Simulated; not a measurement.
# C4La2Si4, r2SCAN: a self-consistent calculation at fixed positions

Program: an electronic-structure code (development build), plane waves with its own PAW datasets. The cell is a known structure type with other elements put in, then strained and with its atoms displaced. It was generated, and needn't be a real material.

## Input

Lengths are in Å, energies in eV and positions fractional. Keys for the starting density, mixing and convergence are left out.

```yaml
crystal:
  lattice:
    - [4.039167, 0.062652, 0.063526]
    - [0.062652, 3.949218, -0.013013]
    - [0.131708, -0.02698, 8.695304]
  atoms:
    - { symbol: C, position: [0.162072, 0.533923, 0.264697] }
    - { symbol: C, position: [0.496994, 0.809034, 0.753694] }
    - { symbol: C, position: [0.839942, 0.484228, 0.238311] }
    - { symbol: C, position: [0.499915, 0.158168, 0.746551] }
    - { symbol: La, position: [0.991023, 0.003692, 0.997586] }
    - { symbol: La, position: [0.031137, 0.991409, 0.49158] }
    - { symbol: Si, position: [0.474606, 0.236038, 0.241824] }
    - { symbol: Si, position: [0.219823, 0.505888, 0.751782] }
    - { symbol: Si, position: [0.498273, 0.781399, 0.252697] }
    - { symbol: Si, position: [0.784303, 0.520479, 0.755424] }
kpoints:
  mp_grid: { grid: [5, 5, 2], shift: [0.0, 0.0, 0.0] }
magnetization:
  spin_polarized: false
scf:
  occupations: { method: fermi_dirac }
  lower_state_search: "off"
hamiltonian:
  pseudopotentials: { kind: paw }
  xc: r2scan
basis:
  ecutwfc: 500
```

## Result

- Free energy: -16082.8638 eV per cell, -1608.2864 eV per atom (its zero depends on the PAW datasets)
- Energy extrapolated to zero smearing: -16082.8338 eV per cell
- Valence electrons: 54
- k-points at the start of the run: 26
- Spin: not polarised

Electrons near each atom are the smooth valence density's integral over a sphere (radii in Å: C 1.06, La 1.40, Si 1.40). The spheres may overlap, only waves up to 11 Å⁻¹ are summed, and the values aren't ionic charges.

| Atom | Electrons |
|---|---|
| C 1 | 4.75 |
| C 2 | 4.81 |
| C 3 | 4.57 |
| C 4 | 4.48 |
| La 5 | 8.33 |
| La 6 | 8.32 |
| Si 7 | 5.38 |
| Si 8 | 5.55 |
| Si 9 | 5.45 |
| Si 10 | 5.49 |

Long-wave Fourier components of the smooth valence density, as its integral over the cell times exp(-iG·r), in electrons:

| h k l | d, Å | Re | Im |
|---|---|---|---|
| 0 0 1 | 8.692 | 0.23 | -0.31 |
| 0 0 2 | 4.346 | -8.59 | 1.09 |
| 1 0 0 | 4.036 | 5.93 | -1.30 |
| 0 1 0 | 3.948 | 5.30 | 1.11 |
| 1 0 1 | 3.705 | -0.28 | -2.59 |
| 1 0 -1 | 3.618 | 0.37 | 6.31 |
| 0 1 -1 | 3.604 | 0.24 | -4.17 |
| 0 1 1 | 3.585 | -0.28 | 3.24 |
| 1 0 2 | 3.004 | 12.8 | 0.43 |
| 0 1 -2 | 2.933 | 12.4 | -0.93 |
| 1 0 -2 | 2.913 | 10.5 | -0.88 |
| 0 1 2 | 2.912 | 11.2 | -0.27 |
| 0 0 3 | 2.897 | -0.06 | -0.63 |
| 1 1 0 | 2.868 | 2.39 | -0.50 |

This state isn't known to be the ground state.
